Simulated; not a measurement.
# BiCs2NaF6, Hartree-Fock: a self-consistent calculation at fixed positions

Program: an electronic-structure code (development build), plane waves with its own PAW datasets. The cell is a known structure type with other elements put in, then strained and with its atoms displaced. It was generated, and needn't be a real material.

## Input

Lengths are in Å, energies in eV and positions fractional. Keys for the starting density, mixing and convergence are left out.

```yaml
crystal:
  lattice:
    - [-0.06599, 4.551409, 4.487709]
    - [4.469743, -0.107214, 4.528934]
    - [4.439257, 4.562148, -0.076728]
  atoms:
    - { symbol: Bi, position: [0.967201, 0.045513, 0.025765] }
    - { symbol: Cs, position: [0.322617, 0.242032, 0.237099] }
    - { symbol: Cs, position: [0.779273, 0.765274, 0.712352] }
    - { symbol: Na, position: [0.536709, 0.489367, 0.524707] }
    - { symbol: F, position: [0.713791, 0.235278, 0.261454] }
    - { symbol: F, position: [0.221553, 0.79181, 0.250536] }
    - { symbol: F, position: [0.265689, 0.688577, 0.811138] }
    - { symbol: F, position: [0.765114, 0.268285, 0.789433] }
    - { symbol: F, position: [0.2443, 0.242652, 0.770447] }
    - { symbol: F, position: [0.794338, 0.711988, 0.197411] }
kpoints:
  mp_grid: { grid: [2, 2, 2], shift: [0, 0, 0] }
magnetization:
  spin_polarized: false
scf:
  occupations: { method: fermi_dirac }
hamiltonian:
  pseudopotentials: { kind: paw }
  xc: hf
basis:
  ecutwfc: 420
```

## Result

The hybrid ran on the mesh above. Its free energy and density were then corrected to a 4×4×4 mesh, by adding the change that a PBE run showed between the two meshes.

- Free energy: -29754.2723 eV per cell, -2975.4272 eV per atom (its zero depends on the PAW datasets)
- Valence electrons: 84
- k-points at the start of the run: 8
- Spin: not polarised

Electrons near each atom are the smooth valence density's integral over a sphere (radii in Å: Bi 1.40, Cs 1.40, Na 1.40, F 0.96). The spheres may overlap, only waves up to 11 Å⁻¹ are summed, and the values aren't ionic charges.

| Atom | Electrons |
|---|---|
| Bi 1 | 12.82 |
| Cs 2 | 6.71 |
| Cs 3 | 6.68 |
| Na 4 | 8.34 |
| F 5 | 6.93 |
| F 6 | 6.83 |
| F 7 | 6.81 |
| F 8 | 6.89 |
| F 9 | 6.83 |
| F 10 | 6.82 |

Long-wave Fourier components of the smooth valence density, as its integral over the cell times exp(-iG·r), in electrons:

| h k l | d, Å | Re | Im |
|---|---|---|---|
| 0 1 0 | 5.318 | 1.75 | -4.24 |
| 0 0 1 | 5.271 | 9.29 | -1.10 |
| 1 0 0 | 5.257 | 3.67 | 4.04 |
| 1 1 1 | 5.155 | 7.55 | -1.10 |
| 1 0 1 | 4.608 | 20.1 | -2.01 |
| 1 1 0 | 4.545 | 20.3 | 3.25 |
| 0 1 1 | 4.487 | 17.9 | -7.77 |
| 0 1 -1 | 3.279 | 8.86 | 4.62 |
| 1 -1 0 | 3.250 | 9.35 | -3.73 |
| 1 0 -1 | 3.206 | 10.4 | 0.32 |
| 2 1 1 | 3.195 | 8.34 | -2.98 |
| 1 1 2 | 3.181 | 9.64 | 1.87 |
| 1 2 1 | 3.180 | 8.85 | -18.9 |
| 1 -1 1 | 2.803 | -8.69 | 6.90 |

This state isn't known to be the ground state.
